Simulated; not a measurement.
# Rh4Lu2, r2SCAN: a self-consistent calculation at fixed positions

Program: an electronic-structure code (development build), plane waves with its own PAW datasets. The cell is strained, with displaced atoms. It was generated, and needn't be a real material.

## Input

Lengths are in Å, energies in eV and positions fractional. Keys for the starting density, mixing and convergence are left out.

```yaml
crystal:
  lattice:
    - [-0.010024, 3.764473, 3.742045]
    - [3.718817, 0.008829, 3.723192]
    - [3.755219, 3.782023, -0.027574]
  atoms:
    - { symbol: Rh, position: [0.587675, 0.637728, 0.651255] }
    - { symbol: Rh, position: [0.132197, 0.652306, 0.603046] }
    - { symbol: Rh, position: [0.646361, 0.616757, 0.135011] }
    - { symbol: Rh, position: [0.589768, 0.116219, 0.632401] }
    - { symbol: Lu, position: [0.997314, 0.99532, 0.992252] }
    - { symbol: Lu, position: [0.263136, 0.210102, 0.238485] }
kpoints:
  mp_grid: { grid: [4, 4, 4], shift: [0.5, 0.0, 0.0] }
magnetization:
  spin_polarized: false
scf:
  occupations: { method: fermi_dirac }
  lower_state_search: "off"
hamiltonian:
  pseudopotentials: { kind: paw }
  xc: r2scan
basis:
  ecutwfc: 500
```

## Result

- Free energy: -55152.8451 eV per cell, -9192.1408 eV per atom (its zero depends on the PAW datasets)
- Energy extrapolated to zero smearing: -55152.7823 eV per cell
- Valence electrons: 118
- k-points at the start of the run: 32
- Spin: not polarised

Electrons near each atom are the smooth valence density's integral over a sphere (radii in Å: Rh 1.40, Lu 1.40). The spheres may overlap, only waves up to 11 Å⁻¹ are summed, and the values aren't ionic charges.

| Atom | Electrons |
|---|---|
| Rh 1 | 16.45 |
| Rh 2 | 16.44 |
| Rh 3 | 16.40 |
| Rh 4 | 16.44 |
| Lu 5 | 22.91 |
| Lu 6 | 22.94 |

Long-wave Fourier components of the smooth valence density, as the integral over the cell of the density times exp(-iG·r), in electrons:

| h k l | d, Å | Re | Im |
|---|---|---|---|
| 0 0 1 | 4.364 | 3.03 | -0.31 |
| 1 0 0 | 4.337 | -3.34 | -4.90 |
| 1 1 1 | 4.322 | -3.19 | 2.86 |
| 0 1 0 | 4.308 | 8.91 | 2.25 |
| 1 0 1 | 3.769 | 4.33 | 1.38 |
| 1 1 0 | 3.746 | 0.42 | -2.92 |
| 0 1 1 | 3.742 | -2.50 | -4.22 |
| 1 1 2 | 2.665 | 31.0 | 13.2 |
| 1 0 -1 | 2.664 | 30.6 | 5.77 |
| 0 1 -1 | 2.660 | 31.1 | -1.68 |
| 2 1 1 | 2.654 | 30.3 | 4.86 |
| 1 -1 0 | 2.646 | 30.3 | -7.04 |
| 1 2 1 | 2.631 | 29.6 | 4.35 |
| 1 0 2 | 2.278 | 27.0 | 24.4 |

This state isn't known to be the ground state.
